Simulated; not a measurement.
# Sm4Re8, PBE: a self-consistent calculation at fixed positions

Program: an electronic-structure code (development build), plane waves with its own PAW datasets. The cell is a known structure type with other elements put in, then strained and with its atoms displaced. It was generated, and needn't be a real material.

## Input

Lengths are in Å, energies in eV and positions fractional. Keys for the starting density, mixing and convergence are left out.

```yaml
crystal:
  lattice:
    - [5.74249, 0.059592, -0.044758]
    - [-2.819637, 4.862859, 0.069152]
    - [-0.073106, 0.088215, 9.560134]
  atoms:
    - { symbol: Sm, position: [0.356068, 0.666437, 0.07227] }
    - { symbol: Sm, position: [0.626788, 0.309887, 0.560376] }
    - { symbol: Sm, position: [0.363309, 0.694186, 0.442759] }
    - { symbol: Sm, position: [0.648081, 0.32606, 0.94225] }
    - { symbol: Re, position: [0.801738, 0.669738, 0.245755] }
    - { symbol: Re, position: [0.153769, 0.803166, 0.732869] }
    - { symbol: Re, position: [0.311644, 0.137457, 0.262076] }
    - { symbol: Re, position: [0.156279, 0.320576, 0.744528] }
    - { symbol: Re, position: [0.859379, 0.182163, 0.260054] }
    - { symbol: Re, position: [0.644462, 0.846554, 0.745216] }
    - { symbol: Re, position: [0.039896, 0.018477, 0.992328] }
    - { symbol: Re, position: [0.003738, 0.994159, 0.501267] }
kpoints:
  mp_grid: { grid: [4, 4, 2], shift: [0.0, 0.0, 0.5] }
magnetization:
  spin_polarized: false
scf:
  occupations: { method: fermi_dirac }
  lower_state_search: "off"
hamiltonian:
  pseudopotentials: { kind: paw }
  xc: pbe
basis:
  ecutwfc: 420
```

## Result

- Free energy: -119901.5107 eV per cell, -9991.7926 eV per atom (its zero depends on the PAW datasets)
- Energy extrapolated to zero smearing: -119899.9964 eV per cell
- Valence electrons: 184
- k-points at the start of the run: 16
- Spin: not polarised

Electrons near each atom are the smooth valence density's integral over a sphere (radii in Å: Sm 1.40, Re 1.40). The spheres may overlap, only waves up to 11 Å⁻¹ are summed, and the values aren't ionic charges.

| Atom | Electrons |
|---|---|
| Sm 1 | 13.68 |
| Sm 2 | 13.71 |
| Sm 3 | 13.72 |
| Sm 4 | 13.66 |
| Re 5 | 13.39 |
| Re 6 | 13.43 |
| Re 7 | 13.43 |
| Re 8 | 13.42 |
| Re 9 | 13.39 |
| Re 10 | 13.37 |
| Re 11 | 13.31 |
| Re 12 | 13.45 |

Long-wave Fourier components of the smooth valence density, as its integral over the cell times exp(-iG·r), in electrons:

| h k l | d, Å | Re | Im |
|---|---|---|---|
| 0 0 1 | 9.558 | -4.49 | -0.21 |
| 1 0 0 | 4.998 | 4.43 | -4.45 |
| 1 -1 0 | 4.906 | 13.3 | 0.86 |
| 0 1 0 | 4.891 | 15.3 | -0.30 |
| 0 0 2 | 4.779 | -11.6 | -2.33 |
| 1 0 -1 | 4.436 | -4.55 | -0.10 |
| 1 0 1 | 4.422 | 5.83 | 0.24 |
| 1 -1 -1 | 4.406 | 4.99 | 4.01 |
| 0 1 1 | 4.388 | -6.46 | -2.14 |
| 1 -1 1 | 4.325 | -1.81 | -4.63 |
| 0 1 -1 | 4.321 | -1.57 | -1.88 |
| 1 -1 -2 | 3.463 | -2.51 | -6.59 |
| 1 0 -2 | 3.461 | -7.21 | -2.51 |
| 0 1 2 | 3.451 | 2.15 | 0.54 |

This state isn't known to be the ground state.
